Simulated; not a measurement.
# Co8P8, r2SCAN: a self-consistent calculation at fixed positions

Program: an electronic-structure code (development build), plane waves with its own PAW datasets. The cell is a known structure type with other elements put in, at an estimated volume. It was generated, and needn't be a real material.

## Input

Lengths are in Å, energies in eV and positions fractional. Keys for the starting density, mixing and convergence are left out.

```yaml
crystal:
  lattice:
    - [5.969404, 0.0, 0.0]
    - [0.0, 4.814686, 0.0]
    - [0.0, 0.0, 6.802905]
  atoms:
    - { symbol: Co, position: [0.1945, 0.0117, 0.3968] }
    - { symbol: Co, position: [0.3055, 0.9883, 0.8968] }
    - { symbol: Co, position: [0.6945, 0.4883, 0.6032] }
    - { symbol: Co, position: [0.8055, 0.5117, 0.1032] }
    - { symbol: Co, position: [0.8055, 0.9883, 0.6032] }
    - { symbol: Co, position: [0.6945, 0.0117, 0.1032] }
    - { symbol: Co, position: [0.3055, 0.5117, 0.3968] }
    - { symbol: Co, position: [0.1945, 0.4883, 0.8968] }
    - { symbol: P, position: [0.0589, 0.1744, 0.1127] }
    - { symbol: P, position: [0.4411, 0.8256, 0.6127] }
    - { symbol: P, position: [0.5589, 0.3256, 0.8873] }
    - { symbol: P, position: [0.9411, 0.6744, 0.3873] }
    - { symbol: P, position: [0.9411, 0.8256, 0.8873] }
    - { symbol: P, position: [0.5589, 0.1744, 0.3873] }
    - { symbol: P, position: [0.4411, 0.6744, 0.1127] }
    - { symbol: P, position: [0.0589, 0.3256, 0.6127] }
kpoints:
  mp_grid: { grid: [3, 4, 3], shift: [0.5, 0.5, 0.5] }
magnetization:
  spin_polarized: false
scf:
  occupations: { method: fermi_dirac }
  lower_state_search: "off"
hamiltonian:
  pseudopotentials: { kind: paw }
  xc: r2scan
basis:
  ecutwfc: 500
```

## Result

- Free energy: -47131.8770 eV per cell, -2945.7423 eV per atom (its zero depends on the PAW datasets)
- Energy extrapolated to zero smearing: -47131.7421 eV per cell
- Valence electrons: 176
- k-points at the start of the run: 8
- Spin: not polarised

Electrons near each atom are the smooth valence density's integral over a sphere (radii in Å: Co 1.39, P 1.39). The spheres may overlap, only waves up to 11 Å⁻¹ are summed, and the values aren't ionic charges.

| Atom | Electrons |
|---|---|
| Co 1 | 17.45 |
| Co 2 | 17.45 |
| Co 3 | 17.45 |
| Co 4 | 17.45 |
| Co 5 | 17.45 |
| Co 6 | 17.45 |
| Co 7 | 17.45 |
| Co 8 | 17.45 |
| P 9 | 5.09 |
| P 10 | 5.09 |
| P 11 | 5.09 |
| P 12 | 5.09 |
| P 13 | 5.09 |
| P 14 | 5.09 |
| P 15 | 5.09 |
| P 16 | 5.09 |

Long-wave Fourier components of the smooth valence density, as its integral over the cell times exp(-iG·r), in electrons:

| h k l | d, Å | Re | Im |
|---|---|---|---|
| 0 0 2 | 3.401 | 31.7 | 0.00 |
| 1 1 1 | 3.283 | -23.4 | 0.00 |
| 1 1 -1 | 3.283 | -23.4 | 0.00 |
| 1 -1 1 | 3.283 | -23.4 | 0.00 |
| 1 -1 -1 | 3.283 | -23.4 | 0.00 |
| 2 0 0 | 2.985 | -67.1 | 0.00 |
| 1 0 2 | 2.955 | 85.9 | 0.00 |
| 1 0 -2 | 2.955 | -85.9 | 0.00 |
| 2 1 0 | 2.537 | -9.54 | 0.00 |
| 2 -1 0 | 2.537 | 9.54 | 0.00 |
| 1 1 2 | 2.519 | -4.84 | 0.00 |
| 1 1 -2 | 2.519 | 4.84 | 0.00 |
| 1 -1 2 | 2.519 | 4.84 | 0.00 |
| 1 -1 -2 | 2.519 | -4.84 | 0.00 |

This state isn't known to be the ground state.
